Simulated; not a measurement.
# Cl2Ba3O5Mn2, a composed functional: a self-consistent calculation at fixed positions

Program: an electronic-structure code (development build), plane waves with its own PAW datasets. The cell is a known structure type with other elements put in, at an estimated volume. It was generated, and needn't be a real material.

## Input

Lengths are in Å, energies in eV and positions fractional. Keys for the starting density, mixing and convergence are left out.

```yaml
crystal:
  lattice:
    - [0.0, 4.00145379, 0.0]
    - [4.00145379, 0.0, 0.0]
    - [2.00072739, 2.00072739, -12.27763209]
  atoms:
    - { symbol: Cl, position: [0.29297, 0.29297, 0.41406] }
    - { symbol: Cl, position: [0.70703, 0.70703, 0.58594] }
    - { symbol: Ba, position: [0.15625, 0.15625, 0.6875] }
    - { symbol: Ba, position: [0.84375, 0.84375, 0.3125] }
    - { symbol: Ba, position: [0.0, 0.0, 0.0] }
    - { symbol: O, position: [0.5, 0.5, 0.0] }
    - { symbol: O, position: [0.08984, 0.58984, 0.82032] }
    - { symbol: O, position: [0.58984, 0.08984, 0.82032] }
    - { symbol: O, position: [0.91016, 0.41016, 0.17968] }
    - { symbol: O, position: [0.41016, 0.91016, 0.17968] }
    - { symbol: Mn, position: [0.41992, 0.41992, 0.16016], spin: 4.5 }
    - { symbol: Mn, position: [0.58008, 0.58008, 0.83984], spin: -4.5 }
kpoints:
  mp_grid: { grid: [5, 5, 2], shift: [0.0, 0.0, 0.5] }
magnetization:
  spin_polarized: true
scf:
  occupations: { method: fermi_dirac }
hamiltonian:
  pseudopotentials: { kind: paw }
  xc:
    exchange: { pbe: { weight: 1.0, kappa: 0.9, mu: 0.2755 } }
    correlation: { lda: 1.0 }
basis:
  ecutwfc: 420
```

## Result

- Free energy: -31237.8111 eV per cell, -2603.1509 eV per atom (its zero depends on the PAW datasets)
- Energy extrapolated to zero smearing: -31237.7771 eV per cell
- Valence electrons: 104
- k-points at the start of the run: 15
- Spin: collinear
- Total spin moment of the cell: about 0.0 μB

Electrons near each atom are the smooth valence density's integral over a sphere (radii in Å: Cl 1.28, Ba 1.40, O 0.95, Mn 1.40). The spheres may overlap, only waves up to 11 Å⁻¹ are summed, and the values aren't ionic charges. The spin moments are the program's own, from other spheres that don't overlap.

| Atom | Electrons | Spin moment, μB |
|---|---|---|
| Cl 1 | 6.34 | 0.01 |
| Cl 2 | 6.34 | -0.01 |
| Ba 3 | 7.51 | 0.00 |
| Ba 4 | 7.51 | 0.00 |
| Ba 5 | 7.42 | 0.00 |
| O 6 | 5.73 | 0.00 |
| O 7 | 5.74 | -0.06 |
| O 8 | 5.74 | -0.06 |
| O 9 | 5.74 | 0.06 |
| O 10 | 5.74 | 0.06 |
| Mn 11 | 14.76 | 3.09 |
| Mn 12 | 14.76 | -3.09 |

Long-wave Fourier components of the smooth valence density, as its integral over the cell times exp(-iG·r), in electrons:

| h k l | d, Å | Re | Im |
|---|---|---|---|
| 0 0 1 | 12.278 | 22.2 | 0.00 |
| 0 0 2 | 6.139 | -17.6 | 0.00 |
| 0 0 3 | 4.093 | -22.9 | 0.00 |
| 0 1 0 | 3.949 | -17.4 | 0.00 |
| 1 0 0 | 3.949 | -17.4 | 0.00 |
| 0 1 1 | 3.949 | -17.4 | 0.00 |
| 1 0 1 | 3.949 | -17.4 | 0.00 |
| 0 1 -1 | 3.595 | -4.49 | 0.00 |
| 1 0 -1 | 3.595 | -4.49 | 0.00 |
| 0 1 2 | 3.595 | -4.49 | 0.00 |
| 1 0 2 | 3.595 | -4.49 | 0.00 |
| 0 1 3 | 3.102 | 10.0 | 0.00 |
| 0 1 -2 | 3.102 | 10.0 | 0.00 |
| 1 0 3 | 3.102 | 10.0 | 0.00 |

This state isn't known to be the ground state.
